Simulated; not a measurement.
# CaMg2Sb2, PBEsol: a self-consistent calculation at fixed positions

Program: an electronic-structure code (development build), plane waves with its own PAW datasets. The cell is a known structure type with other elements put in, at an estimated volume, with no exact symmetry. It was generated, and needn't be a real material.

## Input

Lengths are in Å, energies in eV and positions fractional. Keys for the starting density, mixing and convergence are left out.

```yaml
crystal:
  lattice:
    - [4.70783643, 0.00033178, 0.042314]
    - [-2.35363054, 4.02412857, -0.01648697]
    - [0.06882867, 0.00877173, 7.65350218]
  atoms:
    - { symbol: Ca, position: [0.982777, 0.988838, 0.001507] }
    - { symbol: Mg, position: [0.306036, 0.668412, 0.61877] }
    - { symbol: Mg, position: [0.638486, 0.345678, 0.384801] }
    - { symbol: Sb, position: [0.372939, 0.670877, 0.245643] }
    - { symbol: Sb, position: [0.665213, 0.346504, 0.778255] }
kpoints:
  mp_grid: { grid: [5, 5, 3], shift: [0.5, 0.5, 0.0] }
magnetization:
  spin_polarized: false
scf:
  occupations: { method: gaussian, width: 0.0431 }
  lower_state_search: "off"
hamiltonian:
  pseudopotentials: { kind: paw }
  xc: pbesol
basis:
  ecutwfc: 420
```

## Result

- Free energy: -18437.2995 eV per cell, -3687.4599 eV per atom (its zero depends on the PAW datasets)
- Energy extrapolated to zero smearing: -18437.2995 eV per cell
- Valence electrons: 60
- k-points at the start of the run: 38
- Spin: not polarised

Electrons near each atom are the smooth valence density's integral over a sphere (radii in Å: Ca 1.40, Mg 1.40, Sb 1.40). The spheres may overlap, only waves up to 11 Å⁻¹ are summed, and the values aren't ionic charges.

| Atom | Electrons |
|---|---|
| Ca 1 | 8.39 |
| Mg 2 | 8.85 |
| Mg 3 | 8.89 |
| Sb 4 | 13.27 |
| Sb 5 | 13.24 |

Long-wave Fourier components of the smooth valence density, as the integral over the cell of the density times exp(-iG·r), in electrons:

| h k l | d, Å | Re | Im |
|---|---|---|---|
| 0 0 1 | 7.653 | -2.08 | -0.13 |
| 1 0 0 | 4.064 | -14.4 | 1.00 |
| 1 -1 0 | 4.063 | -8.27 | -0.80 |
| 0 1 0 | 4.024 | -13.0 | 1.50 |
| 0 0 2 | 3.826 | -12.5 | 2.99 |
| 1 0 1 | 3.614 | 3.47 | 6.41 |
| 1 -1 1 | 3.610 | 20.9 | -3.17 |
| 1 -1 -1 | 3.567 | 0.49 | 3.35 |
| 0 1 1 | 3.565 | 19.7 | -1.55 |
| 1 0 -1 | 3.564 | 18.0 | -0.52 |
| 0 1 -1 | 3.558 | 2.53 | -0.35 |
| 1 0 2 | 2.809 | -0.04 | -3.38 |
| 1 -1 2 | 2.806 | 25.2 | 0.43 |
| 0 1 2 | 2.776 | 27.0 | -2.77 |

This state isn't known to be the ground state.
